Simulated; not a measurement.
# Ni4CeAg, PBE: a self-consistent calculation at fixed positions

Program: an electronic-structure code (development build), plane waves with its own PAW datasets. The cell is a known structure type with other elements put in, then strained and with its atoms displaced. It was generated, and needn't be a real material.

## Input

Lengths are in Å, energies in eV and positions fractional. Keys for the starting density, mixing and convergence are left out.

```yaml
crystal:
  lattice:
    - [-0.08256, 3.699661, 3.683137]
    - [3.601597, -0.003254, 3.603831]
    - [3.595185, 3.613943, 0.003158]
  atoms:
    - { symbol: Ni, position: [0.63253, 0.632335, 0.62375] }
    - { symbol: Ni, position: [0.121108, 0.644534, 0.641121] }
    - { symbol: Ni, position: [0.623593, 0.62808, 0.113885] }
    - { symbol: Ni, position: [0.625203, 0.124871, 0.625539] }
    - { symbol: Ce, position: [0.013926, 0.98266, 0.988187] }
    - { symbol: Ag, position: [0.282401, 0.225748, 0.251307] }
kpoints:
  mp_grid: { grid: [4, 4, 4], shift: [0.5, 0.0, 0.5] }
magnetization:
  spin_polarized: false
scf:
  occupations: { method: fermi_dirac, width: 0.0219 }
  lower_state_search: "off"
hamiltonian:
  pseudopotentials: { kind: paw }
  xc: pbe
basis:
  ecutwfc: 420
```

## Result

- Free energy: -37526.2533 eV per cell, -6254.3755 eV per atom (its zero depends on the PAW datasets)
- Energy extrapolated to zero smearing: -37526.2441 eV per cell
- Valence electrons: 103
- k-points at the start of the run: 32
- Spin: not polarised

Electrons near each atom are the smooth valence density's integral over a sphere (radii in Å: Ni 1.38, Ce 1.40, Ag 1.40). The spheres may overlap, only waves up to 11 Å⁻¹ are summed, and the values aren't ionic charges.

| Atom | Electrons |
|---|---|
| Ni 1 | 17.58 |
| Ni 2 | 17.56 |
| Ni 3 | 17.57 |
| Ni 4 | 17.57 |
| Ce 5 | 9.39 |
| Ag 6 | 18.07 |

Long-wave Fourier components of the smooth valence density, as its integral over the cell times exp(-iG·r), in electrons:

| h k l | d, Å | Re | Im |
|---|---|---|---|
| 1 0 0 | 4.306 | -17.2 | 7.01 |
| 0 1 0 | 4.183 | -10.3 | 9.55 |
| 1 1 1 | 4.178 | -14.3 | -5.14 |
| 0 0 1 | 4.174 | -13.1 | 8.95 |
| 1 0 1 | 3.657 | -8.60 | 2.85 |
| 1 1 0 | 3.641 | -8.29 | 0.86 |
| 0 1 1 | 3.638 | -12.8 | -0.58 |
| 1 -1 0 | 2.611 | 14.0 | -6.08 |
| 2 1 1 | 2.609 | 14.5 | 1.78 |
| 1 0 -1 | 2.600 | 14.4 | -4.20 |
| 0 1 -1 | 2.552 | 14.2 | 2.00 |
| 1 1 2 | 2.549 | 13.7 | -4.62 |
| 1 2 1 | 2.547 | 13.6 | -0.10 |
| 2 0 1 | 2.236 | 24.1 | 22.8 |

This state isn't known to be the ground state.
